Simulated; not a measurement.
# LuY, a composed functional: a self-consistent calculation at fixed positions

Program: an electronic-structure code (development build), plane waves with its own PAW datasets. The cell is a known structure type with other elements put in, at an estimated volume. It was generated, and needn't be a real material.

## Input

Lengths are in Å, energies in eV and positions fractional. Keys for the starting density, mixing and convergence are left out.

```yaml
crystal:
  lattice:
    - [0.0, 2.995627, 2.995627]
    - [2.995627, 0.0, 2.995627]
    - [2.995627, 2.995627, 0.0]
  atoms:
    - { symbol: Lu, position: [0.5, 0.5, 0.5] }
    - { symbol: "Y", position: [0.0, 0.0, 0.0] }
kpoints:
  mp_grid: { grid: [5, 5, 5], shift: [0.0, 0.0, 0.0] }
magnetization:
  spin_polarized: false
scf:
  occupations: { method: fermi_dirac }
  lower_state_search: "off"
hamiltonian:
  pseudopotentials: { kind: paw }
  xc: { exchange: r2scan, correlation: pbesol }
basis:
  ecutwfc: 500
```

## Result

- Free energy: -18619.8237 eV per cell, -9309.9119 eV per atom (its zero depends on the PAW datasets)
- Energy extrapolated to zero smearing: -18619.7656 eV per cell
- Valence electrons: 36
- k-points at the start of the run: 10
- Spin: not polarised

Electrons near each atom are the smooth valence density's integral over a sphere (radii in Å: Lu 1.40, Y 1.40). The spheres may overlap, only waves up to 11 Å⁻¹ are summed, and the values aren't ionic charges.

| Atom | Electrons |
|---|---|
| Lu 1 | 23.05 |
| Y 2 | 9.12 |

Long-wave Fourier components of the smooth valence density, as its integral over the cell times exp(-iG·r), in electrons:

| h k l | d, Å | Re | Im |
|---|---|---|---|
| 0 1 0 | 3.459 | -12.4 | 0.00 |
| 1 0 0 | 3.459 | -12.4 | 0.00 |
| 0 0 1 | 3.459 | -12.4 | 0.00 |
| 1 1 1 | 3.459 | -12.4 | 0.00 |
| 0 1 1 | 2.996 | 22.2 | 0.00 |
| 1 0 1 | 2.996 | 22.2 | 0.00 |
| 1 1 0 | 2.996 | 22.2 | 0.00 |
| 1 -1 0 | 2.118 | 16.6 | 0.00 |
| 0 1 -1 | 2.118 | 16.6 | 0.00 |
| 1 0 -1 | 2.118 | 16.6 | 0.00 |
| 1 2 1 | 2.118 | 16.6 | 0.00 |
| 2 1 1 | 2.118 | 16.6 | 0.00 |
| 1 1 2 | 2.118 | 16.6 | 0.00 |
| 1 -1 1 | 1.806 | -8.96 | 0.00 |

This state isn't known to be the ground state.
